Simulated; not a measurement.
# MnAsO4, ωPBEh: a self-consistent calculation at fixed positions

Program: an electronic-structure code (development build), plane waves with its own PAW datasets. The cell is a known structure type with other elements put in, at an estimated volume. It was generated, and needn't be a real material.

## Input

Lengths are in Å, energies in eV and positions fractional. Keys for the starting density, mixing and convergence are left out.

```yaml
crystal:
  lattice:
    - [-2.420227, 2.420227, 3.279655]
    - [2.420227, -2.420227, 3.279655]
    - [2.420227, 2.420227, -3.279655]
  atoms:
    - { symbol: Mn, position: [0.0, 0.0, 0.0], spin: 4.5 }
    - { symbol: As, position: [0.25, 0.75, 0.5] }
    - { symbol: O, position: [0.389, 0.35, 0.503] }
    - { symbol: O, position: [0.65, 0.153, 0.039] }
    - { symbol: O, position: [0.847, 0.886, 0.497] }
    - { symbol: O, position: [0.114, 0.611, 0.961] }
kpoints:
  mp_grid: { grid: [3, 3, 3], shift: [0, 0, 0] }
magnetization:
  spin_polarized: true
scf:
  occupations: { method: fermi_dirac, width: 0.0131 }
hamiltonian:
  pseudopotentials: { kind: paw }
  xc: wpbeh
basis:
  ecutwfc: 420
```

## Result

The hybrid ran on the mesh above. Its free energy and density were then corrected to a 5×5×5 mesh, by adding the change that a PBE run showed between the two meshes.

- Free energy: -11018.4820 eV per cell, -1836.4137 eV per atom (its zero depends on the PAW datasets)
- Valence electrons: 54
- k-points at the start of the run: 6
- Spin: collinear
- Total spin moment of the cell: about 4.0 μB

Electrons near each atom are the smooth valence density's integral over a sphere (radii in Å: Mn 1.40, As 1.40, O 0.95). The spheres may overlap, only waves up to 11 Å⁻¹ are summed, and the values aren't ionic charges. The spin moments are the program's own, from other spheres that don't overlap.

| Atom | Electrons | Spin moment, μB |
|---|---|---|
| Mn 1 | 15.17 | 3.18 |
| As 2 | 13.95 | 0.02 |
| O 3 | 5.54 | 0.04 |
| O 4 | 5.54 | 0.04 |
| O 5 | 5.54 | 0.04 |
| O 6 | 5.54 | 0.04 |

Long-wave Fourier components of the smooth valence density, as its integral over the cell times exp(-iG·r), in electrons:

| h k l | d, Å | Re | Im |
|---|---|---|---|
| 0 1 0 | 3.895 | 11.4 | 9.48 |
| 0 1 -1 | 3.895 | 11.4 | -9.48 |
| 1 0 0 | 3.895 | 11.4 | -9.48 |
| 1 0 -1 | 3.895 | 11.4 | 9.48 |
| 0 0 1 | 3.423 | 0.27 | 0.00 |
| 1 -1 0 | 3.423 | 0.27 | 0.00 |
| 1 1 -1 | 3.280 | 2.00 | 0.00 |
| 1 -1 1 | 2.420 | 2.81 | 0.00 |
| 1 -1 -1 | 2.420 | 2.81 | 0.00 |
| 0 2 -1 | 2.368 | 17.1 | -14.3 |
| 1 1 0 | 2.368 | 17.1 | 14.3 |
| 1 1 -2 | 2.368 | 17.1 | 14.3 |
| 2 0 -1 | 2.368 | 17.1 | -14.3 |
| 0 1 1 | 2.056 | 5.75 | -8.43 |

This state isn't known to be the ground state.
